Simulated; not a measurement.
# Ru2Pb4, HSE06: a self-consistent calculation at fixed positions

Program: an electronic-structure code (development build), plane waves with its own PAW datasets. The cell is a known structure type with other elements put in, at an estimated volume. It was generated, and needn't be a real material.

## Input

Lengths are in Å, energies in eV and positions fractional. Keys for the starting density, mixing and convergence are left out.

```yaml
crystal:
  lattice:
    - [6.19248695, 0.0, 0.0]
    - [0.0, 6.97026126, 0.0]
    - [0.0, 0.0, 3.34676395]
  atoms:
    - { symbol: Ru, position: [0.0, 0.0, 0.0], spin: 2.0 }
    - { symbol: Ru, position: [0.5, 0.5, 0.5], spin: 2.0 }
    - { symbol: Pb, position: [0.1848, 0.3596, 0.0] }
    - { symbol: Pb, position: [0.8152, 0.6404, 0.0] }
    - { symbol: Pb, position: [0.6848, 0.1404, 0.5] }
    - { symbol: Pb, position: [0.3152, 0.8596, 0.5] }
kpoints:
  mp_grid: { grid: [2, 2, 3], shift: [0, 0, 0] }
magnetization:
  spin_polarized: true
scf:
  occupations: { method: fermi_dirac }
hamiltonian:
  pseudopotentials: { kind: paw }
  xc: hse06
basis:
  ecutwfc: 420
```

## Result

The hybrid ran on the mesh above. Its free energy and density were then corrected to a 3×3×5 mesh, by adding the change that a PBE run showed between the two meshes.

- Free energy: -59398.8835 eV per cell, -9899.8139 eV per atom (its zero depends on the PAW datasets)
- Valence electrons: 88
- k-points at the start of the run: 8
- Spin: collinear
- Total spin moment of the cell: about 0.3 μB

Electrons near each atom are the smooth valence density's integral over a sphere (radii in Å: Ru 1.40, Pb 1.40). The spheres may overlap, only waves up to 11 Å⁻¹ are summed, and the values aren't ionic charges. The spin moments are the program's own, from other spheres that don't overlap.

| Atom | Electrons | Spin moment, μB |
|---|---|---|
| Ru 1 | 15.14 | 0.22 |
| Ru 2 | 15.14 | 0.22 |
| Pb 3 | 12.09 | -0.01 |
| Pb 4 | 12.09 | -0.01 |
| Pb 5 | 12.09 | -0.01 |
| Pb 6 | 12.09 | -0.01 |

Long-wave Fourier components of the smooth valence density, as its integral over the cell times exp(-iG·r), in electrons:

| h k l | d, Å | Re | Im |
|---|---|---|---|
| 1 1 0 | 4.629 | 15.3 | 0.00 |
| 1 -1 0 | 4.629 | 15.3 | 0.00 |
| 0 2 0 | 3.485 | 15.3 | 0.00 |
| 2 0 0 | 3.096 | -1.16 | 0.00 |
| 1 2 0 | 3.037 | 27.2 | 0.00 |
| 1 -2 0 | 3.037 | -27.2 | 0.00 |
| 0 1 1 | 3.017 | 0.43 | 0.00 |
| 0 1 -1 | 3.017 | 0.43 | 0.00 |
| 1 0 1 | 2.944 | 30.7 | 0.00 |
| 1 0 -1 | 2.944 | 30.7 | 0.00 |
| 2 1 0 | 2.830 | -15.9 | 0.00 |
| 2 -1 0 | 2.830 | 15.9 | 0.00 |
| 1 1 1 | 2.712 | -18.8 | 0.00 |
| 1 1 -1 | 2.712 | -18.8 | 0.00 |

This state isn't known to be the ground state.
